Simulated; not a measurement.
# O6Cs2Na4P2, r2SCAN: a self-consistent calculation at fixed positions

Program: an electronic-structure code (development build), plane waves with its own PAW datasets. The cell is a known structure type with other elements put in, at an estimated volume. It was generated, and needn't be a real material.

## Input

Lengths are in Å, energies in eV and positions fractional. Keys for the starting density, mixing and convergence are left out.

```yaml
crystal:
  lattice:
    - [6.473693, 0.0, 0.0]
    - [0.0, 5.995528, 0.0]
    - [0.0, 0.0, 5.857251]
  atoms:
    - { symbol: O, position: [0.25, 0.9589, 0.6551] }
    - { symbol: O, position: [0.25, 0.5411, 0.6551] }
    - { symbol: O, position: [0.75, 0.0411, 0.3449] }
    - { symbol: O, position: [0.75, 0.4589, 0.3449] }
    - { symbol: Cs, position: [0.75, 0.75, 0.887] }
    - { symbol: Cs, position: [0.25, 0.25, 0.113] }
    - { symbol: O, position: [0.25, 0.75, 0.034] }
    - { symbol: O, position: [0.75, 0.25, 0.966] }
    - { symbol: Na, position: [0.4818, 0.75, 0.3632] }
    - { symbol: Na, position: [0.0182, 0.75, 0.3632] }
    - { symbol: Na, position: [0.9818, 0.25, 0.6368] }
    - { symbol: Na, position: [0.5182, 0.25, 0.6368] }
    - { symbol: P, position: [0.25, 0.75, 0.787] }
    - { symbol: P, position: [0.75, 0.25, 0.213] }
kpoints:
  mp_grid: { grid: [3, 3, 3], shift: [0.0, 0.5, 0.0] }
magnetization:
  spin_polarized: false
scf:
  occupations: { method: fermi_dirac }
  lower_state_search: "off"
hamiltonian:
  pseudopotentials: { kind: paw }
  xc: r2scan
basis:
  ecutwfc: 500
```

## Result

- Free energy: -22259.1053 eV per cell, -1589.9361 eV per atom (its zero depends on the PAW datasets)
- Energy extrapolated to zero smearing: -22259.0637 eV per cell
- Valence electrons: 100
- k-points at the start of the run: 8
- Spin: not polarised

Electrons near each atom are the smooth valence density's integral over a sphere (radii in Å: O 0.95, Cs 1.40, Na 1.40, P 1.39). The spheres may overlap, only waves up to 11 Å⁻¹ are summed, and the values aren't ionic charges.

| Atom | Electrons |
|---|---|
| O 1 | 5.94 |
| O 2 | 5.94 |
| O 3 | 5.94 |
| O 4 | 5.94 |
| Cs 5 | 6.76 |
| Cs 6 | 6.76 |
| O 7 | 5.99 |
| O 8 | 5.99 |
| Na 9 | 8.33 |
| Na 10 | 8.33 |
| Na 11 | 8.33 |
| Na 12 | 8.33 |
| P 13 | 9.78 |
| P 14 | 9.78 |

Long-wave Fourier components of the smooth valence density, as its integral over the cell times exp(-iG·r), in electrons:

| h k l | d, Å | Re | Im |
|---|---|---|---|
| 0 0 1 | 5.857 | -11.1 | 0.00 |
| 1 1 0 | 4.399 | 15.0 | 0.00 |
| 1 -1 0 | 4.399 | -15.0 | 0.00 |
| 1 0 1 | 4.343 | 11.7 | 0.00 |
| 1 0 -1 | 4.343 | -11.7 | 0.00 |
| 0 1 1 | 4.190 | 8.27 | 0.00 |
| 0 1 -1 | 4.190 | -8.27 | 0.00 |
| 1 1 1 | 3.517 | -0.25 | 0.00 |
| 1 1 -1 | 3.517 | -0.25 | 0.00 |
| 1 -1 1 | 3.517 | 0.25 | 0.00 |
| 1 -1 -1 | 3.517 | 0.25 | 0.00 |
| 2 0 0 | 3.237 | -11.8 | 0.00 |
| 0 2 0 | 2.998 | -29.3 | 0.00 |
| 0 0 2 | 2.929 | -4.32 | 0.00 |

This state isn't known to be the ground state.
